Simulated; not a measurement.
# AgO2Ni, a composed functional: a self-consistent calculation at fixed positions

Program: an electronic-structure code (development build), plane waves with its own PAW datasets. The cell is a crystal's, with a point defect. It was generated, and needn't be a real material.

## Input

Lengths are in Å, energies in eV and positions fractional. Keys for the starting density, mixing and convergence are left out.

```yaml
crystal:
  lattice:
    - [2.829852, -0.001667, -0.004741]
    - [-1.41637, 2.444675, 0.00267]
    - [-1.428468, 0.816401, 7.779675]
  atoms:
    - { symbol: Ag, position: [0.239046, 0.788399, 0.641666] }
    - { symbol: O, position: [0.384359, 0.633595, 0.123238] }
    - { symbol: O, position: [0.641787, 0.399986, 0.877308] }
    - { symbol: Ni, position: [0.01348, 0.01051, 0.992862] }
kpoints:
  mp_grid: { grid: [7, 7, 3], shift: [0.5, 0.5, 0.5] }
magnetization:
  spin_polarized: false
scf:
  occupations: { method: methfessel_paxton, width: 0.0324 }
  lower_state_search: "off"
hamiltonian:
  pseudopotentials: { kind: paw }
  xc: { exchange: { slater: 0.73, rpbe: 0.27 }, correlation: pbe }
basis:
  ecutwfc: 420
```

## Result

- Free energy: -14330.6625 eV per cell, -3582.6656 eV per atom (its zero depends on the PAW datasets)
- Energy extrapolated to zero smearing: -14330.6625 eV per cell
- Valence electrons: 49
- k-points at the start of the run: 74
- Spin: not polarised

Electrons near each atom are the smooth valence density's integral over a sphere (radii in Å: Ag 1.40, O 0.95, Ni 1.38). The spheres may overlap, only waves up to 11 Å⁻¹ are summed, and the values aren't ionic charges.

| Atom | Electrons |
|---|---|
| Ag 1 | 18.04 |
| O 2 | 5.51 |
| O 3 | 5.67 |
| Ni 4 | 19.07 |

Long-wave Fourier components of the smooth valence density, as its integral over the cell times exp(-iG·r), in electrons:

| h k l | d, Å | Re | Im |
|---|---|---|---|
| 0 0 1 | 7.777 | 14.1 | 14.5 |
| 0 0 2 | 3.889 | 11.9 | -13.0 |
| 0 0 3 | 2.592 | 17.0 | 6.86 |
| 1 -1 -1 | 2.438 | 10.8 | 8.92 |
| 1 0 0 | 2.434 | 7.59 | -11.1 |
| 0 1 0 | 2.430 | 9.02 | 9.98 |
| 1 0 -1 | 2.397 | 3.36 | 4.41 |
| 1 -1 0 | 2.397 | 2.21 | -3.37 |
| 0 1 1 | 2.392 | 2.03 | -4.60 |
| 1 -1 -2 | 2.261 | 9.37 | -9.87 |
| 1 0 1 | 2.255 | 11.7 | 6.73 |
| 0 1 -1 | 2.254 | 10.4 | -8.28 |
| 1 0 -2 | 2.170 | 24.4 | 0.29 |
| 1 -1 1 | 2.167 | 23.5 | -4.71 |

This state isn't known to be the ground state.
